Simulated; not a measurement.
# Ce2Bi4V4, r2SCAN +U: a self-consistent calculation at fixed positions

Program: an electronic-structure code (development build), plane waves with its own PAW datasets. The cell is a known structure type with other elements put in, at an estimated volume. It was generated, and needn't be a real material.

## Input

Lengths are in Å, energies in eV and positions fractional. Keys for the starting density, mixing and convergence are left out.

```yaml
crystal:
  lattice:
    - [0.0, 8.30436651, 0.0]
    - [4.79453153, 0.0, 0.0]
    - [0.0, 0.0, 7.75649322]
  atoms:
    - { symbol: Ce, position: [0.0, 0.0, 0.0], spin: 1.0 }
    - { symbol: Ce, position: [0.5, 0.5, 0.0], spin: 1.0 }
    - { symbol: Bi, position: [0.16665, 0.50005, 0.24119] }
    - { symbol: Bi, position: [0.66665, 5.0e-05, 0.24119] }
    - { symbol: Bi, position: [0.33335, 0.99995, 0.75881] }
    - { symbol: Bi, position: [0.83335, 0.49995, 0.75881] }
    - { symbol: V, position: [0.16665, 0.50005, 0.6308], spin: 2.0 }
    - { symbol: V, position: [0.66665, 5.0e-05, 0.6308], spin: 2.0 }
    - { symbol: V, position: [0.33335, 0.99995, 0.3692], spin: 2.0 }
    - { symbol: V, position: [0.83335, 0.49995, 0.3692], spin: 2.0 }
kpoints:
  mp_grid: { grid: [2, 4, 3], shift: [0.5, 0.5, 0.5] }
magnetization:
  spin_polarized: true
scf:
  occupations: { method: fermi_dirac }
hamiltonian:
  pseudopotentials: { kind: paw }
  xc: r2scan
  hubbard:
    projectors: atomic
    sites:
      - { species: Ce, l: f, u_eff: 4.78 }
      - { species: V, l: d, u_eff: 3.05 }
basis:
  ecutwfc: 500
```

## Result

- Free energy: -74486.5766 eV per cell, -7448.6577 eV per atom (its zero depends on the PAW datasets)
- Energy extrapolated to zero smearing: -74486.5159 eV per cell
- Valence electrons: 136
- k-points at the start of the run: 12
- Spin: collinear
- Total spin moment of the cell: about 16.0 μB

Electrons near each atom are the smooth valence density's integral over a sphere (radii in Å: Ce 1.40, Bi 1.40, V 1.40). The spheres may overlap, only waves up to 11 Å⁻¹ are summed, and the values aren't ionic charges. The spin moments are the program's own, from other spheres that don't overlap.

| Atom | Electrons | Spin moment, μB |
|---|---|---|
| Ce 1 | 9.19 | 1.06 |
| Ce 2 | 9.19 | 1.06 |
| Bi 3 | 13.06 | -0.14 |
| Bi 4 | 13.06 | -0.14 |
| Bi 5 | 13.06 | -0.14 |
| Bi 6 | 13.06 | -0.14 |
| V 7 | 11.76 | 3.12 |
| V 8 | 11.76 | 3.12 |
| V 9 | 11.76 | 3.12 |
| V 10 | 11.76 | 3.12 |

Long-wave Fourier components of the smooth valence density, as its integral over the cell times exp(-iG·r), in electrons:

| h k l | d, Å | Re | Im |
|---|---|---|---|
| 0 0 1 | 7.756 | -9.47 | 0.00 |
| 1 1 0 | 4.152 | -27.5 | 0.00 |
| 1 -1 0 | 4.152 | -27.5 | 0.00 |
| 2 0 0 | 4.152 | -27.5 | 0.00 |
| 0 0 2 | 3.878 | -30.1 | 0.00 |
| 1 1 1 | 3.661 | 32.9 | 0.00 |
| 1 1 -1 | 3.661 | 14.5 | 0.00 |
| 1 -1 1 | 3.661 | 32.9 | 0.00 |
| 1 -1 -1 | 3.661 | 14.5 | 0.00 |
| 2 0 1 | 3.661 | 14.5 | 0.00 |
| 2 0 -1 | 3.661 | 32.7 | 0.00 |
| 1 1 2 | 2.834 | 54.6 | 0.00 |
| 1 1 -2 | 2.834 | -6.52 | 0.00 |
| 1 -1 2 | 2.834 | 54.6 | 0.00 |

This state isn't known to be the ground state. An open f shell has many self-consistent states, and a run often ends in a higher one.
